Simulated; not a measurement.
# TaF, a composed functional: a self-consistent calculation at fixed positions

Program: an electronic-structure code (development build), plane waves with its own PAW datasets. The cell is a known structure type with other elements put in, then strained and with its atoms displaced. It was generated, and needn't be a real material.

## Input

Lengths are in Å, energies in eV and positions fractional. Keys for the starting density, mixing and convergence are left out.

```yaml
crystal:
  lattice:
    - [-0.064591, 2.344077, 2.37519]
    - [2.297823, -0.008561, 2.319159]
    - [2.339403, 2.329626, -0.050141]
  atoms:
    - { symbol: Ta, position: [0.909871, 0.077122, 0.026438] }
    - { symbol: F, position: [0.52408, 0.541162, 0.556987] }
kpoints:
  mp_grid: { grid: [6, 7, 7], shift: [0.0, 0.5, 0.0] }
magnetization:
  spin_polarized: false
scf:
  occupations: { method: fermi_dirac }
  lower_state_search: "off"
hamiltonian:
  pseudopotentials: { kind: paw }
  xc: { exchange: r2scan, correlation: pbe }
basis:
  ecutwfc: 500
```

## Result

- Free energy: -10749.0714 eV per cell, -5374.5357 eV per atom (its zero depends on the PAW datasets)
- Energy extrapolated to zero smearing: -10749.0482 eV per cell
- Valence electrons: 20
- k-points at the start of the run: 148
- Spin: not polarised

Electrons near each atom are the smooth valence density's integral over a sphere (radii in Å: Ta 1.40, F 0.96). The spheres may overlap, only waves up to 11 Å⁻¹ are summed, and the values aren't ionic charges.

| Atom | Electrons |
|---|---|
| Ta 1 | 11.10 |
| F 2 | 6.86 |

Long-wave Fourier components of the smooth valence density, as its integral over the cell times exp(-iG·r), in electrons:

| h k l | d, Å | Re | Im |
|---|---|---|---|
| 1 0 0 | 2.770 | -0.09 | 3.96 |
| 0 0 1 | 2.748 | 1.01 | 0.83 |
| 0 1 0 | 2.684 | 0.12 | -1.35 |
| 1 1 1 | 2.671 | 1.95 | 3.04 |
| 1 1 0 | 2.370 | 8.81 | -1.40 |
| 0 1 1 | 2.349 | 7.32 | -5.41 |
| 1 0 1 | 2.341 | 8.11 | -0.35 |
| 1 0 -1 | 1.707 | 5.15 | 2.34 |
| 2 1 1 | 1.667 | 3.97 | -1.57 |
| 1 -1 0 | 1.666 | 4.38 | 2.31 |
| 0 1 -1 | 1.664 | 5.40 | -0.38 |
| 1 1 2 | 1.650 | 3.53 | -3.46 |
| 1 2 1 | 1.632 | 3.47 | -3.88 |
| 2 1 0 | 1.447 | -1.07 | 2.16 |

This state isn't known to be the ground state.
